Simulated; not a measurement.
# Hf2Zn4, a composed functional: a self-consistent calculation at fixed positions

Program: an electronic-structure code (development build), plane waves with its own PAW datasets. The cell is a slab in vacuum. It was generated, and needn't be a real material.

## Input

Lengths are in Å, energies in eV and positions fractional. Keys for the starting density, mixing and convergence are left out.

```yaml
crystal:
  lattice:
    - [5.197573, 0.0, 0.0]
    - [-2.566283, 4.371508, 0.0]
    - [0.0, 0.0, 19.69182218]
  atoms:
    - { symbol: Hf, position: [0.145316, 0.798371, 0.50720593] }
    - { symbol: Hf, position: [0.549623, 0.47526, 0.56834873] }
    - { symbol: Zn, position: [0.704469, 0.81296, 0.43165127] }
    - { symbol: Zn, position: [0.755938, 0.374915, 0.43385948] }
    - { symbol: Zn, position: [0.172065, 0.304375, 0.43526226] }
    - { symbol: Zn, position: [0.820797, 0.141741, 0.53652742] }
kpoints:
  mp_grid: { grid: [4, 4, 1], shift: [0.5, 0.5, 0.0] }
magnetization:
  spin_polarized: false
scf:
  occupations: { method: fermi_dirac, width: 0.1113 }
  lower_state_search: "off"
hamiltonian:
  pseudopotentials: { kind: paw }
  xc: { exchange: { pbe: 0.6, slater: 0.4 }, correlation: pbesol }
efield:
  axis: 3
  dipole_correction: true
basis:
  ecutwfc: 420
```

## Result

- Free energy: -44332.5462 eV per cell, -7388.7577 eV per atom (its zero depends on the PAW datasets)
- Energy extrapolated to zero smearing: -44332.4002 eV per cell
- Valence electrons: 100
- k-points at the start of the run: 8
- Spin: not polarised

Electrons near each atom are the smooth valence density's integral over a sphere (radii in Å: Hf 1.40, Zn 1.40). The spheres may overlap, only waves up to 11 Å⁻¹ are summed, and the values aren't ionic charges.

| Atom | Electrons |
|---|---|
| Hf 1 | 23.96 |
| Hf 2 | 23.82 |
| Zn 3 | 11.43 |
| Zn 4 | 11.53 |
| Zn 5 | 11.42 |
| Zn 6 | 11.47 |

Long-wave Fourier components of the smooth valence density, as its integral over the cell times exp(-iG·r), in electrons:

| h k l | d, Å | Re | Im |
|---|---|---|---|
| 0 0 1 | 19.692 | -93.2 | 0.09 |
| 0 0 2 | 9.846 | 74.5 | -0.52 |
| 0 0 3 | 6.564 | -48.8 | 1.51 |
| 0 0 4 | 4.923 | 21.8 | -3.14 |
| 1 0 0 | 4.482 | -0.31 | 9.54 |
| 1 -1 0 | 4.453 | 9.40 | -11.0 |
| 0 1 0 | 4.372 | -14.5 | 1.93 |
| 1 0 1 | 4.370 | -0.62 | -15.2 |
| 1 0 -1 | 4.370 | -1.65 | -0.23 |
| 1 -1 1 | 4.343 | -1.85 | 14.1 |
| 1 -1 -1 | 4.343 | -12.6 | 7.57 |
| 0 1 1 | 4.268 | 11.8 | -7.06 |
| 0 1 -1 | 4.268 | 12.8 | 1.32 |
| 1 0 2 | 4.080 | 4.31 | 15.8 |

This state isn't known to be the ground state.
